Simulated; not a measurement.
# F8Zn4Ge4, a composed functional: a self-consistent calculation at fixed positions

Program: an electronic-structure code (development build), plane waves with its own PAW datasets. The cell is a known structure type with other elements put in, then strained and with its atoms displaced. It was generated, and needn't be a real material.

## Input

Lengths are in Å, energies in eV and positions fractional. Keys for the starting density, mixing and convergence are left out.

```yaml
crystal:
  lattice:
    - [5.555836, -0.006245, -0.088956]
    - [-0.007375, 6.603153, 0.088071]
    - [-0.084715, 0.07102, 5.234712]
  atoms:
    - { symbol: F, position: [0.074068, 0.08709, 0.343278] }
    - { symbol: F, position: [0.915251, 0.907599, 0.854295] }
    - { symbol: F, position: [0.434355, 0.617528, 0.853378] }
    - { symbol: F, position: [0.547166, 0.376994, 0.342002] }
    - { symbol: Zn, position: [0.064902, 0.631394, 0.00078] }
    - { symbol: Zn, position: [0.942816, 0.399091, 0.497188] }
    - { symbol: Zn, position: [0.425919, 0.087596, 0.492369] }
    - { symbol: Zn, position: [0.576498, 0.867161, 0.009887] }
    - { symbol: Ge, position: [0.085188, 0.118974, 0.005] }
    - { symbol: Ge, position: [0.924522, 0.883316, 0.471362] }
    - { symbol: Ge, position: [0.417165, 0.615678, 0.488052] }
    - { symbol: Ge, position: [0.591736, 0.370962, 0.031194] }
    - { symbol: F, position: [0.083977, 0.635082, 0.366478] }
    - { symbol: F, position: [0.903906, 0.356844, 0.855254] }
    - { symbol: F, position: [0.422029, 0.14536, 0.895559] }
    - { symbol: F, position: [0.608043, 0.862476, 0.414159] }
kpoints:
  mp_grid: { grid: [3, 3, 4], shift: [0.5, 0.0, 0.5] }
magnetization:
  spin_polarized: false
scf:
  occupations: { method: fermi_dirac, width: 0.1378 }
  lower_state_search: "off"
hamiltonian:
  pseudopotentials: { kind: paw }
  xc: { exchange: r2scan, correlation: pbe }
basis:
  ecutwfc: 500
```

## Result

- Free energy: -36961.5274 eV per cell, -2310.0955 eV per atom (its zero depends on the PAW datasets)
- Energy extrapolated to zero smearing: -36961.3816 eV per cell
- Valence electrons: 160
- k-points at the start of the run: 18
- Spin: not polarised

Electrons near each atom are the smooth valence density's integral over a sphere (radii in Å: F 0.96, Zn 1.40, Ge 1.40). The spheres may overlap, only waves up to 11 Å⁻¹ are summed, and the values aren't ionic charges.

| Atom | Electrons |
|---|---|
| F 1 | 6.99 |
| F 2 | 6.87 |
| F 3 | 6.84 |
| F 4 | 6.98 |
| Zn 5 | 11.40 |
| Zn 6 | 11.66 |
| Zn 7 | 11.57 |
| Zn 8 | 11.40 |
| Ge 9 | 13.81 |
| Ge 10 | 14.28 |
| Ge 11 | 13.49 |
| Ge 12 | 14.19 |
| F 13 | 6.93 |
| F 14 | 6.87 |
| F 15 | 6.86 |
| F 16 | 6.95 |

Long-wave Fourier components of the smooth valence density, as its integral over the cell times exp(-iG·r), in electrons:

| h k l | d, Å | Re | Im |
|---|---|---|---|
| 0 1 0 | 6.601 | 2.29 | 2.67 |
| 1 0 0 | 5.554 | 0.78 | 0.67 |
| 0 0 1 | 5.231 | 0.07 | -6.71 |
| 1 -1 0 | 4.253 | 6.16 | -0.76 |
| 1 1 0 | 4.246 | 5.57 | 0.79 |
| 0 1 1 | 4.155 | 0.74 | -10.4 |
| 0 1 -1 | 4.047 | -0.57 | -9.88 |
| 1 0 -1 | 3.870 | 0.39 | 1.48 |
| 1 0 1 | 3.748 | -1.26 | 2.44 |
| 1 -1 -1 | 3.370 | 6.88 | -2.78 |
| 1 1 -1 | 3.309 | -0.54 | -1.42 |
| 0 2 0 | 3.301 | 8.56 | 0.85 |
| 1 1 1 | 3.285 | 6.62 | -6.49 |
| 1 -1 1 | 3.234 | -3.59 | -9.52 |

This state isn't known to be the ground state.
